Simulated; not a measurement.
# Au10In4, a composed functional: a self-consistent calculation at fixed positions

Program: an electronic-structure code (development build), plane waves with its own PAW datasets. The cell is a known structure type with other elements put in, at an estimated volume. It was generated, and needn't be a real material.

## Input

Lengths are in Å, energies in eV and positions fractional. Keys for the starting density, mixing and convergence are left out.

```yaml
crystal:
  lattice:
    - [9.443176, 0.0, 0.0]
    - [0.0, 9.443176, 0.0]
    - [0.0, 0.0, 2.888062]
  atoms:
    - { symbol: Au, position: [0.5, 0.0, 0.0] }
    - { symbol: Au, position: [0.0, 0.5, 0.0] }
    - { symbol: Au, position: [0.2046, 0.0635, 0.0] }
    - { symbol: Au, position: [0.9365, 0.2046, 0.0] }
    - { symbol: Au, position: [0.7954, 0.9365, 0.0] }
    - { symbol: Au, position: [0.0635, 0.7954, 0.0] }
    - { symbol: Au, position: [0.7046, 0.4365, 0.0] }
    - { symbol: Au, position: [0.4365, 0.2954, 0.0] }
    - { symbol: Au, position: [0.2954, 0.5635, 0.0] }
    - { symbol: Au, position: [0.5635, 0.7046, 0.0] }
    - { symbol: In, position: [0.6782, 0.1782, 0.5] }
    - { symbol: In, position: [0.8218, 0.6782, 0.5] }
    - { symbol: In, position: [0.3218, 0.8218, 0.5] }
    - { symbol: In, position: [0.1782, 0.3218, 0.5] }
kpoints:
  mp_grid: { grid: [2, 2, 6], shift: [0.5, 0.5, 0.5] }
magnetization:
  spin_polarized: false
scf:
  occupations: { method: fermi_dirac }
  lower_state_search: "off"
hamiltonian:
  pseudopotentials: { kind: paw }
  xc: { exchange: r2scan, correlation: pbesol }
basis:
  ecutwfc: 500
```

## Result

- Free energy: -154258.7803 eV per cell, -11018.4843 eV per atom (its zero depends on the PAW datasets)
- Energy extrapolated to zero smearing: -154258.7428 eV per cell
- Valence electrons: 242
- k-points at the start of the run: 3
- Spin: not polarised

Electrons near each atom are the smooth valence density's integral over a sphere (radii in Å: Au 1.40, In 1.40). The spheres may overlap, only waves up to 11 Å⁻¹ are summed, and the values aren't ionic charges.

| Atom | Electrons |
|---|---|
| Au 1 | 18.01 |
| Au 2 | 18.01 |
| Au 3 | 17.91 |
| Au 4 | 17.91 |
| Au 5 | 17.91 |
| Au 6 | 17.91 |
| Au 7 | 17.91 |
| Au 8 | 17.91 |
| Au 9 | 17.91 |
| Au 10 | 17.91 |
| In 11 | 11.64 |
| In 12 | 11.64 |
| In 13 | 11.64 |
| In 14 | 11.64 |

Long-wave Fourier components of the smooth valence density, as its integral over the cell times exp(-iG·r), in electrons:

| h k l | d, Å | Re | Im |
|---|---|---|---|
| 1 1 0 | 6.677 | -7.31 | 0.00 |
| 1 -1 0 | 6.677 | -7.31 | 0.00 |
| 0 2 0 | 4.722 | -2.88 | 0.00 |
| 2 0 0 | 4.722 | -2.88 | 0.00 |
| 1 2 0 | 4.223 | -1.22 | 0.00 |
| 1 -2 0 | 4.223 | 1.22 | 0.00 |
| 2 1 0 | 4.223 | 1.22 | 0.00 |
| 2 -1 0 | 4.223 | -1.22 | 0.00 |
| 2 2 0 | 3.339 | -21.8 | 0.00 |
| 2 -2 0 | 3.339 | -21.8 | 0.00 |
| 1 3 0 | 2.986 | -38.2 | 0.00 |
| 1 -3 0 | 2.986 | -38.2 | 0.00 |
| 3 1 0 | 2.986 | -38.2 | 0.00 |
| 3 -1 0 | 2.986 | -38.2 | 0.00 |

This state isn't known to be the ground state.
